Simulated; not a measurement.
# Ba2FeMoO6, PBEsol +U: a self-consistent calculation at fixed positions

Program: an electronic-structure code (development build), plane waves with its own PAW datasets. The cell is strained, with displaced atoms. It was generated, and needn't be a real material.

## Input

Lengths are in Å, energies in eV and positions fractional. Keys for the starting density, mixing and convergence are left out.

```yaml
crystal:
  lattice:
    - [-0.029482, 3.914634, 4.277891]
    - [4.083051, 0.018087, 4.230322]
    - [3.983405, 3.767419, 0.117733]
  atoms:
    - { symbol: Ba, position: [0.204625, 0.275902, 0.293718] }
    - { symbol: Ba, position: [0.764108, 0.766794, 0.73248] }
    - { symbol: Fe, position: [0.515544, 0.48969, 0.488187] }
    - { symbol: Mo, position: [0.006575, 0.983148, 0.024111] }
    - { symbol: O, position: [0.721075, 0.26755, 0.293612] }
    - { symbol: O, position: [0.228945, 0.770156, 0.250889] }
    - { symbol: O, position: [0.222348, 0.726112, 0.770592] }
    - { symbol: O, position: [0.780992, 0.243036, 0.761487] }
    - { symbol: O, position: [0.245199, 0.241351, 0.749525] }
    - { symbol: O, position: [0.74339, 0.769228, 0.23907] }
kpoints:
  mp_grid: { grid: [4, 4, 4], shift: [0.5, 0.5, 0.5] }
magnetization:
  spin_polarized: true
scf:
  occupations: { method: fermi_dirac, width: 0.0704 }
hamiltonian:
  pseudopotentials: { kind: paw }
  xc: pbesol
  hubbard:
    projectors: atomic
    sites:
      - { species: Fe, l: d, u_eff: 4.79 }
      - { species: Mo, l: d, u_eff: 1.61 }
    double_counting: amf
basis:
  ecutwfc: 420
```

## Result

- Free energy: -24444.3924 eV per cell, -2444.4392 eV per atom (its zero depends on the PAW datasets)
- Energy extrapolated to zero smearing: -24444.3910 eV per cell
- Valence electrons: 86
- k-points at the start of the run: 32
- Spin: collinear
- Total spin moment of the cell: about 0.0 μB

Electrons near each atom are the smooth valence density's integral over a sphere (radii in Å: Ba 1.40, Fe 1.40, Mo 1.40, O 0.95). The spheres may overlap, only waves up to 11 Å⁻¹ are summed, and the values aren't ionic charges. The spin moments are the program's own, from other spheres that don't overlap.

| Atom | Electrons | Spin moment, μB |
|---|---|---|
| Ba 1 | 7.47 | 0.00 |
| Ba 2 | 7.45 | 0.00 |
| Fe 3 | 16.41 | 0.02 |
| Mo 4 | 13.66 | -0.01 |
| O 5 | 5.76 | 0.00 |
| O 6 | 5.84 | 0.01 |
| O 7 | 5.63 | 0.00 |
| O 8 | 5.73 | -0.02 |
| O 9 | 5.64 | 0.00 |
| O 10 | 5.65 | 0.01 |

Long-wave Fourier components of the smooth valence density, as its integral over the cell times exp(-iG·r), in electrons:

| h k l | d, Å | Re | Im |
|---|---|---|---|
| 1 0 0 | 4.729 | 0.90 | 1.11 |
| 1 1 1 | 4.673 | -3.15 | -1.54 |
| 0 1 0 | 4.650 | -3.07 | 0.07 |
| 0 0 1 | 4.496 | -5.59 | -2.10 |
| 1 1 0 | 4.192 | 22.0 | 1.86 |
| 0 1 1 | 4.046 | 22.8 | 4.66 |
| 1 0 1 | 3.828 | 22.1 | -1.04 |
| 1 2 1 | 2.938 | 16.4 | -1.82 |
| 2 1 1 | 2.887 | 16.0 | 0.36 |
| 1 0 -1 | 2.885 | 15.6 | -3.25 |
| 1 -1 0 | 2.828 | 15.4 | -2.30 |
| 0 1 -1 | 2.770 | 14.6 | 3.81 |
| 1 1 2 | 2.736 | 14.9 | 2.09 |
| 2 2 1 | 2.532 | -5.48 | -1.11 |

This state isn't known to be the ground state.
